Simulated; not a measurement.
# N6Ba2YOs, RPBE: a self-consistent calculation at fixed positions

Program: an electronic-structure code (development build), plane waves with its own PAW datasets. The cell is a known structure type with other elements put in, then strained and with its atoms displaced. It was generated, and needn't be a real material.

## Input

Lengths are in Å, energies in eV and positions fractional. Keys for the starting density, mixing and convergence are left out.

```yaml
crystal:
  lattice:
    - [-0.003346, 4.217676, 4.219638]
    - [4.212423, 0.003428, 4.212864]
    - [4.217574, 4.216052, -0.001723]
  atoms:
    - { symbol: "N", position: [0.737615, 0.262372, 0.27259] }
    - { symbol: "N", position: [0.236784, 0.764519, 0.25882] }
    - { symbol: "N", position: [0.263763, 0.738076, 0.741855] }
    - { symbol: "N", position: [0.735911, 0.260016, 0.739373] }
    - { symbol: "N", position: [0.26347, 0.264607, 0.737714] }
    - { symbol: "N", position: [0.733343, 0.7042, 0.272771] }
    - { symbol: Ba, position: [0.252019, 0.250124, 0.246272] }
    - { symbol: Ba, position: [0.764891, 0.75818, 0.755315] }
    - { symbol: "Y", position: [0.013488, 0.984208, 0.008677] }
    - { symbol: Os, position: [0.504492, 0.488498, 0.515381] }
kpoints:
  mp_grid: { grid: [4, 4, 4], shift: [0.5, 0.0, 0.5] }
magnetization:
  spin_polarized: false
scf:
  occupations: { method: fermi_dirac }
  lower_state_search: "off"
hamiltonian:
  pseudopotentials: { kind: paw }
  xc: rpbe
basis:
  ecutwfc: 420
```

## Result

- Free energy: -29484.0797 eV per cell, -2948.4080 eV per atom (its zero depends on the PAW datasets)
- Energy extrapolated to zero smearing: -29483.9333 eV per cell
- Valence electrons: 77
- k-points at the start of the run: 32
- Spin: not polarised

Electrons near each atom are the smooth valence density's integral over a sphere (radii in Å: N 1.02, Ba 1.40, Y 1.40, Os 1.40). The spheres may overlap, only waves up to 11 Å⁻¹ are summed, and the values aren't ionic charges.

| Atom | Electrons |
|---|---|
| N 1 | 4.75 |
| N 2 | 4.76 |
| N 3 | 4.78 |
| N 4 | 4.80 |
| N 5 | 4.79 |
| N 6 | 4.83 |
| Ba 7 | 7.42 |
| Ba 8 | 7.42 |
| Y 9 | 9.55 |
| Os 10 | 15.63 |

Long-wave Fourier components of the smooth valence density, as its integral over the cell times exp(-iG·r), in electrons:

| h k l | d, Å | Re | Im |
|---|---|---|---|
| 1 0 0 | 4.873 | -5.46 | -0.44 |
| 0 0 1 | 4.871 | -6.32 | 0.82 |
| 1 1 1 | 4.868 | -8.57 | 0.29 |
| 0 1 0 | 4.863 | -6.25 | -0.24 |
| 1 1 0 | 4.217 | 16.5 | 0.66 |
| 0 1 1 | 4.217 | 16.1 | 0.72 |
| 1 0 1 | 4.215 | 16.0 | -3.18 |
| 1 0 -1 | 2.985 | 14.3 | 0.10 |
| 2 1 1 | 2.983 | 14.2 | -3.95 |
| 1 1 2 | 2.982 | 14.0 | -1.62 |
| 1 -1 0 | 2.981 | 14.0 | -3.76 |
| 0 1 -1 | 2.979 | 14.2 | 2.18 |
| 1 2 1 | 2.979 | 14.5 | -1.44 |
| 2 1 0 | 2.545 | -1.94 | -0.09 |

This state isn't known to be the ground state.
